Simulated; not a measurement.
# Sc7B16, a composed functional: a self-consistent calculation at fixed positions

Program: an electronic-structure code (development build), plane waves with its own PAW datasets. The cell is a crystal's, with a point defect. It was generated, and needn't be a real material.

## Input

Lengths are in Å, energies in eV and positions fractional. Keys for the starting density, mixing and convergence are left out.

```yaml
crystal:
  lattice:
    - [3.263672, 5.37367, -0.192797]
    - [-4.855298, 2.539233, 3.61722]
    - [4.667085, -2.679341, 3.473159]
  atoms:
    - { symbol: Sc, position: [0.987176, 0.991972, 0.005643] }
    - { symbol: Sc, position: [0.519251, 0.002862, 0.001056] }
    - { symbol: Sc, position: [0.517013, 0.499797, 0.506118] }
    - { symbol: Sc, position: [0.004739, 0.506203, 0.50591] }
    - { symbol: Sc, position: [0.243195, 0.732004, 0.24283] }
    - { symbol: Sc, position: [0.249796, 0.259671, 0.749711] }
    - { symbol: Sc, position: [0.765442, 0.250957, 0.741518] }
    - { symbol: B, position: [0.735522, 0.344011, 0.166589] }
    - { symbol: B, position: [0.253896, 0.342631, 0.173429] }
    - { symbol: B, position: [0.240691, 0.828836, 0.674671] }
    - { symbol: B, position: [0.490494, 0.090202, 0.422911] }
    - { symbol: B, position: [0.746931, 0.842871, 0.67533] }
    - { symbol: B, position: [0.995781, 0.068892, 0.41101] }
    - { symbol: B, position: [0.008564, 0.560691, 0.90905] }
    - { symbol: B, position: [0.487225, 0.581915, 0.918412] }
    - { symbol: B, position: [0.517688, 0.418522, 0.093633] }
    - { symbol: B, position: [0.020671, 0.423799, 0.09405] }
    - { symbol: B, position: [0.014234, 0.926628, 0.572831] }
    - { symbol: B, position: [0.244681, 0.162592, 0.316932] }
    - { symbol: B, position: [0.497303, 0.903893, 0.576759] }
    - { symbol: B, position: [0.761411, 0.167009, 0.311151] }
    - { symbol: B, position: [0.759902, 0.672204, 0.835524] }
    - { symbol: B, position: [0.255301, 0.665103, 0.835567] }
kpoints:
  mp_grid: { grid: [3, 3, 3], shift: [0.0, 0.0, 0.5] }
magnetization:
  spin_polarized: false
scf:
  occupations: { method: fermi_dirac }
  lower_state_search: "off"
hamiltonian:
  pseudopotentials: { kind: paw }
  xc: { exchange: slater, correlation: lda }
basis:
  ecutwfc: 420
```

## Result

- Free energy: -17032.8394 eV per cell, -740.5582 eV per atom (its zero depends on the PAW datasets)
- Energy extrapolated to zero smearing: -17032.7219 eV per cell
- Valence electrons: 125
- k-points at the start of the run: 14
- Spin: not polarised

Electrons near each atom are the smooth valence density's integral over a sphere (radii in Å: Sc 1.40, B 1.15). The spheres may overlap, only waves up to 11 Å⁻¹ are summed, and the values aren't ionic charges.

| Atom | Electrons |
|---|---|
| Sc 1 | 9.95 |
| Sc 2 | 9.94 |
| Sc 3 | 9.94 |
| Sc 4 | 9.94 |
| Sc 5 | 9.97 |
| Sc 6 | 9.97 |
| Sc 7 | 9.90 |
| B 8 | 3.23 |
| B 9 | 3.23 |
| B 10 | 3.14 |
| B 11 | 2.96 |
| B 12 | 3.06 |
| B 13 | 3.16 |
| B 14 | 3.18 |
| B 15 | 3.06 |
| B 16 | 3.19 |
| B 17 | 3.19 |
| B 18 | 3.14 |
| B 19 | 3.12 |
| B 20 | 3.00 |
| B 21 | 3.08 |
| B 22 | 3.03 |
| B 23 | 3.26 |

Long-wave Fourier components of the smooth valence density, as its integral over the cell times exp(-iG·r), in electrons:

| h k l | d, Å | Re | Im |
|---|---|---|---|
| 1 0 0 | 6.272 | 1.57 | -7.56 |
| 0 1 0 | 5.995 | -2.04 | -8.60 |
| 0 0 1 | 5.863 | 0.31 | 8.89 |
| 0 1 -1 | 5.423 | 9.02 | 1.06 |
| 1 -1 0 | 4.506 | -8.10 | 2.33 |
| 1 0 -1 | 4.341 | 7.62 | 0.10 |
| 1 0 1 | 4.228 | -8.00 | 0.64 |
| 1 -1 1 | 4.193 | -1.36 | 9.61 |
| 1 1 0 | 4.180 | 8.40 | 2.97 |
| 1 1 -1 | 4.017 | -1.80 | 11.2 |
| 0 1 1 | 3.539 | 22.6 | 0.02 |
| 0 2 -1 | 3.252 | 2.61 | 7.66 |
| 0 1 -2 | 3.188 | 2.10 | 6.94 |
| 1 -1 -1 | 3.165 | 0.69 | -3.82 |

This state isn't known to be the ground state.
